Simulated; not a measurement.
# HfAs, PBE: a self-consistent calculation at fixed positions

Program: an electronic-structure code (development build), plane waves with its own PAW datasets. The cell is a known structure type with other elements put in, then strained and with its atoms displaced. It was generated, and needn't be a real material.

## Input

Lengths are in Å, energies in eV and positions fractional. Keys for the starting density, mixing and convergence are left out.

```yaml
crystal:
  lattice:
    - [-0.004153, 2.824863, 2.820066]
    - [2.844555, -0.002367, 2.81828]
    - [2.859795, 2.838316, -0.017606]
  atoms:
    - { symbol: Hf, position: [0.000515, 0.005765, 0.993974] }
    - { symbol: As, position: [0.498894, 0.504747, 0.493583] }
kpoints:
  mp_grid: { grid: [6, 6, 6], shift: [0.0, 0.5, 0.5] }
magnetization:
  spin_polarized: false
scf:
  occupations: { method: fermi_dirac }
  lower_state_search: "off"
hamiltonian:
  pseudopotentials: { kind: paw }
  xc: pbe
basis:
  ecutwfc: 420
```

## Result

- Free energy: -20579.0447 eV per cell, -10289.5224 eV per atom (its zero depends on the PAW datasets)
- Energy extrapolated to zero smearing: -20579.0233 eV per cell
- Valence electrons: 41
- k-points at the start of the run: 108
- Spin: not polarised

Electrons near each atom are the smooth valence density's integral over a sphere (radii in Å: Hf 1.40, As 1.40). The spheres may overlap, only waves up to 11 Å⁻¹ are summed, and the values aren't ionic charges.

| Atom | Electrons |
|---|---|
| Hf 1 | 23.74 |
| As 2 | 14.22 |

Long-wave Fourier components of the smooth valence density, as the integral over the cell of the density times exp(-iG·r), in electrons:

| h k l | d, Å | Re | Im |
|---|---|---|---|
| 0 0 1 | 3.295 | 7.62 | 0.26 |
| 1 0 0 | 3.274 | 7.60 | -0.14 |
| 0 1 0 | 3.272 | 7.58 | -0.34 |
| 1 1 1 | 3.268 | 7.59 | -0.22 |
| 0 1 1 | 2.854 | 26.4 | 0.13 |
| 1 0 1 | 2.833 | 26.3 | 1.03 |
| 1 1 0 | 2.828 | 26.2 | -0.88 |
| 1 0 -1 | 2.016 | 19.4 | -0.74 |
| 1 1 2 | 2.014 | 19.4 | 0.86 |
| 0 1 -1 | 2.007 | 19.3 | -1.40 |
| 1 -1 0 | 2.007 | 19.3 | 0.67 |
| 1 2 1 | 2.002 | 19.3 | -0.55 |
| 2 1 1 | 1.996 | 19.2 | 0.12 |
| 0 1 2 | 1.724 | 3.98 | 0.09 |

This state isn't known to be the ground state.
